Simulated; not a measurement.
# S4Rb2In2, r2SCAN: a self-consistent calculation at fixed positions

Program: an electronic-structure code (development build), plane waves with its own PAW datasets. The cell is a known structure type with other elements put in, at an estimated volume. It was generated, and needn't be a real material.

## Input

Lengths are in Å, energies in eV and positions fractional. Keys for the starting density, mixing and convergence are left out.

```yaml
crystal:
  lattice:
    - [3.995288, 0.0, 0.0]
    - [-1.997644, 3.460024, 0.0]
    - [0.0, 0.0, 15.522164]
  atoms:
    - { symbol: S, position: [0.3333, 0.6667, 0.595] }
    - { symbol: S, position: [0.6666, 0.3333, 0.095] }
    - { symbol: S, position: [0.3333, 0.6667, 0.905] }
    - { symbol: S, position: [0.6667, 0.3334, 0.405] }
    - { symbol: Rb, position: [0.3333, 0.6667, 0.25] }
    - { symbol: Rb, position: [0.6666, 0.3333, 0.75] }
    - { symbol: In, position: [0.0, 0.0, 0.0] }
    - { symbol: In, position: [0.0, 0.0, 0.5] }
kpoints:
  mp_grid: { grid: [5, 5, 2], shift: [0.0, 0.0, 0.5] }
magnetization:
  spin_polarized: false
scf:
  occupations: { method: gaussian, width: 0.022 }
  lower_state_search: "off"
hamiltonian:
  pseudopotentials: { kind: paw }
  xc: r2scan
basis:
  ecutwfc: 500
```

## Result

- Free energy: -21411.5052 eV per cell, -2676.4381 eV per atom (its zero depends on the PAW datasets)
- Energy extrapolated to zero smearing: -21411.5052 eV per cell
- Valence electrons: 68
- k-points at the start of the run: 25
- Spin: not polarised

Electrons near each atom are the smooth valence density's integral over a sphere (radii in Å: S 1.32, Rb 1.40, In 1.40). The spheres may overlap, only waves up to 11 Å⁻¹ are summed, and the values aren't ionic charges.

| Atom | Electrons |
|---|---|
| S 1 | 5.29 |
| S 2 | 5.29 |
| S 3 | 5.29 |
| S 4 | 5.29 |
| Rb 5 | 7.48 |
| Rb 6 | 7.48 |
| In 7 | 11.20 |
| In 8 | 11.20 |

Long-wave Fourier components of the smooth valence density, as the integral over the cell of the density times exp(-iG·r), in electrons:

| h k l | d, Å | Re | Im |
|---|---|---|---|
| 0 0 2 | 7.761 | 15.9 | 0.00 |
| 0 0 4 | 3.881 | 17.7 | 0.00 |
| 0 1 0 | 3.460 | 5.08 | 0.00 |
| 1 0 0 | 3.460 | 5.08 | 0.00 |
| 1 -1 0 | 3.460 | 5.08 | 0.00 |
| 0 1 1 | 3.377 | 2.01 | 0.00 |
| 0 1 -1 | 3.377 | -2.00 | 0.00 |
| 1 0 1 | 3.377 | -2.01 | 0.00 |
| 1 0 -1 | 3.377 | 2.00 | 0.00 |
| 1 -1 1 | 3.377 | 2.00 | 0.00 |
| 1 -1 -1 | 3.377 | -2.00 | 0.00 |
| 0 1 2 | 3.160 | 18.0 | 0.00 |
| 0 1 -2 | 3.160 | 18.0 | 0.00 |
| 1 0 2 | 3.160 | 18.0 | 0.00 |

This state isn't known to be the ground state.
